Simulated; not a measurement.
# F2Cu2Fe2Se2, r2SCAN: a self-consistent calculation at fixed positions

Program: an electronic-structure code (development build), plane waves with its own PAW datasets. The cell is a known structure type with other elements put in, then strained and with its atoms displaced. It was generated, and needn't be a real material.

## Input

Lengths are in Å, energies in eV and positions fractional. Keys for the starting density, mixing and convergence are left out.

```yaml
crystal:
  lattice:
    - [3.739821, -0.065595, 0.01066]
    - [-0.065595, 3.68797, 0.055181]
    - [0.023151, 0.11984, 8.09096]
  atoms:
    - { symbol: F, position: [0.763837, 0.158603, 0.011897] }
    - { symbol: F, position: [0.29474, 0.783587, 0.00251] }
    - { symbol: Cu, position: [0.708894, 0.256743, 0.476115] }
    - { symbol: Cu, position: [0.249996, 0.662323, 0.480714] }
    - { symbol: Fe, position: [0.185542, 0.2215, 0.138499] }
    - { symbol: Fe, position: [0.781755, 0.711511, 0.842116] }
    - { symbol: Se, position: [0.2613, 0.242723, 0.669464] }
    - { symbol: Se, position: [0.725141, 0.698006, 0.312582] }
kpoints:
  mp_grid: { grid: [5, 5, 3], shift: [0.0, 0.5, 0.5] }
magnetization:
  spin_polarized: true
scf:
  occupations: { method: fermi_dirac }
hamiltonian:
  pseudopotentials: { kind: paw }
  xc: r2scan
total_charge: -2
basis:
  ecutwfc: 500
```

## Result

- Free energy: -34781.9028 eV per cell, -4347.7378 eV per atom (its zero depends on the PAW datasets)
- Energy extrapolated to zero smearing: -34781.8806 eV per cell
- Valence electrons: 118
- k-points at the start of the run: 38
- Spin: collinear
- Total spin moment of the cell: about 0.0 μB

Electrons near each atom are the smooth valence density's integral over a sphere (radii in Å: F 0.96, Cu 1.40, Fe 1.40, Se 1.40). The spheres may overlap, only waves up to 11 Å⁻¹ are summed, and the values aren't ionic charges. The spin moments are the program's own, from other spheres that don't overlap.

| Atom | Electrons | Spin moment, μB |
|---|---|---|
| F 1 | 6.83 | -0.01 |
| F 2 | 6.79 | -0.01 |
| Cu 3 | 19.48 | 0.00 |
| Cu 4 | 19.43 | 0.00 |
| Fe 5 | 15.62 | -2.56 |
| Fe 6 | 15.23 | 2.70 |
| Se 7 | 15.63 | 0.01 |
| Se 8 | 15.84 | -0.01 |

Long-wave Fourier components of the smooth valence density, as its integral over the cell times exp(-iG·r), in electrons:

| h k l | d, Å | Re | Im |
|---|---|---|---|
| 0 0 1 | 8.088 | -17.6 | -5.17 |
| 0 0 2 | 4.044 | 20.2 | 4.91 |
| 1 0 0 | 3.738 | -0.45 | 0.33 |
| 0 1 0 | 3.685 | -8.64 | -2.31 |
| 1 0 1 | 3.402 | 11.4 | 1.16 |
| 0 1 1 | 3.392 | 14.5 | 3.83 |
| 1 0 -1 | 3.385 | 5.21 | 1.42 |
| 0 1 -1 | 3.316 | 13.5 | 2.49 |
| 0 1 2 | 2.765 | -36.3 | -14.4 |
| 1 0 2 | 2.754 | -40.2 | -8.77 |
| 1 0 -2 | 2.736 | 31.0 | -1.02 |
| 0 0 3 | 2.696 | -15.7 | -12.8 |
| 0 1 -2 | 2.684 | 33.4 | 4.47 |
| 1 -1 0 | 2.672 | 6.11 | 1.58 |

This state isn't known to be the ground state.
